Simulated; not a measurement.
# Rb2Pt3S4, r2SCAN: a self-consistent calculation at fixed positions

Program: an electronic-structure code (development build), plane waves with its own PAW datasets. The cell is strained, with displaced atoms. It was generated, and needn't be a real material.

## Input

Lengths are in Å, energies in eV and positions fractional. Keys for the starting density, mixing and convergence are left out.

```yaml
crystal:
  lattice:
    - [-3.178627, 5.421954, -0.01588]
    - [3.215575, 0.002297, 6.530656]
    - [3.3689, 5.534116, -0.071793]
  atoms:
    - { symbol: Rb, position: [0.34942, 0.712907, 0.675015] }
    - { symbol: Rb, position: [0.630041, 0.3451, 0.339495] }
    - { symbol: Pt, position: [0.994147, 0.003277, 0.992372] }
    - { symbol: S, position: [0.26674, 0.239587, 0.041983] }
    - { symbol: S, position: [0.903333, 0.186026, 0.724895] }
    - { symbol: S, position: [0.710735, 0.775022, 0.926551] }
    - { symbol: S, position: [0.02693, 0.746239, 0.322062] }
    - { symbol: Pt, position: [0.998523, 0.003552, 0.512365] }
    - { symbol: Pt, position: [0.506039, 0.013164, 0.989444] }
kpoints:
  mp_grid: { grid: [4, 3, 4], shift: [0.0, 0.5, 0.0] }
magnetization:
  spin_polarized: false
scf:
  occupations: { method: gaussian, width: 0.0103 }
  lower_state_search: "off"
hamiltonian:
  pseudopotentials: { kind: paw }
  xc: r2scan
basis:
  ecutwfc: 500
```

## Result

- Free energy: -47795.7884 eV per cell, -5310.6432 eV per atom (its zero depends on the PAW datasets)
- Energy extrapolated to zero smearing: -47795.7884 eV per cell
- Valence electrons: 96
- k-points at the start of the run: 26
- Spin: not polarised

Electrons near each atom are the smooth valence density's integral over a sphere (radii in Å: Rb 1.40, Pt 1.40, S 1.32). The spheres may overlap, only waves up to 11 Å⁻¹ are summed, and the values aren't ionic charges.

| Atom | Electrons |
|---|---|
| Rb 1 | 7.45 |
| Rb 2 | 7.45 |
| Pt 3 | 17.11 |
| S 4 | 5.39 |
| S 5 | 6.14 |
| S 6 | 5.53 |
| S 7 | 5.31 |
| Pt 8 | 17.32 |
| Pt 9 | 17.28 |

Long-wave Fourier components of the smooth valence density, as the integral over the cell of the density times exp(-iG·r), in electrons:

| h k l | d, Å | Re | Im |
|---|---|---|---|
| 0 1 0 | 6.557 | 45.3 | -0.53 |
| 1 0 1 | 5.475 | -12.8 | 0.80 |
| 0 0 1 | 5.275 | 14.3 | 4.41 |
| 0 1 1 | 5.187 | 13.3 | 3.79 |
| 1 0 0 | 5.111 | 13.3 | 2.38 |
| 1 -1 0 | 5.087 | 16.0 | 0.14 |
| 1 -1 1 | 4.236 | -20.6 | 1.68 |
| 1 1 1 | 4.170 | -18.3 | 3.90 |
| 0 1 -1 | 3.509 | 18.7 | -7.50 |
| 1 1 0 | 3.441 | 18.2 | 1.75 |
| 0 2 1 | 3.432 | 18.3 | -2.28 |
| 1 -2 0 | 3.420 | 17.0 | 5.82 |
| 0 2 0 | 3.279 | 18.3 | -2.56 |
| 1 -1 -1 | 3.272 | 8.86 | 2.77 |

This state isn't known to be the ground state.
